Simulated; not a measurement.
# WSr2O6Co, a composed functional: a self-consistent calculation at fixed positions

Program: an electronic-structure code (development build), plane waves with its own PAW datasets. The cell is disordered. It was generated, and needn't be a real material.

## Input

Lengths are in Å, energies in eV and positions fractional. Keys for the starting density, mixing and convergence are left out.

```yaml
crystal:
  lattice:
    - [4.828739, 0.373414, -0.738985]
    - [0.549008, 4.940667, -0.26379]
    - [0.36249, 0.276857, 5.156851]
  atoms:
    - { symbol: W, position: [0.509909, 0.156283, 0.188298] }
    - { symbol: Sr, position: [0.659422, 0.399886, 0.698197] }
    - { symbol: Sr, position: [0.015477, 0.721524, 0.352687] }
    - { symbol: O, position: [0.418122, 0.875353, 0.681778] }
    - { symbol: O, position: [0.235033, 0.263011, 0.511432] }
    - { symbol: O, position: [0.507155, 0.744233, 0.356076] }
    - { symbol: O, position: [0.410574, 0.64136, 0.067413] }
    - { symbol: O, position: [0.196989, 0.517676, 0.855939] }
    - { symbol: O, position: [0.952115, 0.218817, 0.33515] }
    - { symbol: Co, position: [0.105987, 0.00395, 0.908575] }
kpoints:
  mp_grid: { grid: [4, 4, 4], shift: [0.0, 0.0, 0.0] }
magnetization:
  spin_polarized: false
scf:
  occupations: { method: fermi_dirac }
  lower_state_search: "off"
hamiltonian:
  pseudopotentials: { kind: paw }
  xc: { exchange: r2scan, correlation: pbe }
basis:
  ecutwfc: 500
```

## Result

- Free energy: -26031.1521 eV per cell, -2603.1152 eV per atom (its zero depends on the PAW datasets)
- Energy extrapolated to zero smearing: -26031.0391 eV per cell
- Valence electrons: 87
- k-points at the start of the run: 36
- Spin: not polarised

Electrons near each atom are the smooth valence density's integral over a sphere (radii in Å: W 1.40, Sr 1.40, O 0.95, Co 1.39). The spheres may overlap, only waves up to 11 Å⁻¹ are summed, and the values aren't ionic charges.

| Atom | Electrons |
|---|---|
| W 1 | 12.11 |
| Sr 2 | 8.29 |
| Sr 3 | 8.26 |
| O 4 | 5.55 |
| O 5 | 5.59 |
| O 6 | 5.68 |
| O 7 | 5.63 |
| O 8 | 5.56 |
| O 9 | 5.62 |
| Co 10 | 16.43 |

Long-wave Fourier components of the smooth valence density, as its integral over the cell times exp(-iG·r), in electrons:

| h k l | d, Å | Re | Im |
|---|---|---|---|
| 0 0 1 | 5.160 | 4.53 | -2.24 |
| 0 1 0 | 4.884 | 9.38 | -3.08 |
| 1 0 0 | 4.792 | -2.79 | -17.4 |
| 1 1 0 | 3.809 | 10.7 | -8.23 |
| 1 0 -1 | 3.661 | -4.09 | -13.4 |
| 0 1 1 | 3.589 | 7.34 | 0.51 |
| 0 1 -1 | 3.506 | 9.04 | 1.88 |
| 1 0 1 | 3.379 | 9.40 | -2.94 |
| 1 1 -1 | 3.133 | 3.64 | -6.40 |
| 1 -1 0 | 3.131 | 2.55 | -3.72 |
| 1 1 1 | 3.000 | 21.1 | 8.60 |
| 1 -1 -1 | 2.760 | 0.19 | -8.78 |
| 1 -1 1 | 2.600 | 8.45 | 0.40 |
| 0 0 2 | 2.580 | -3.61 | 12.4 |

This state isn't known to be the ground state.
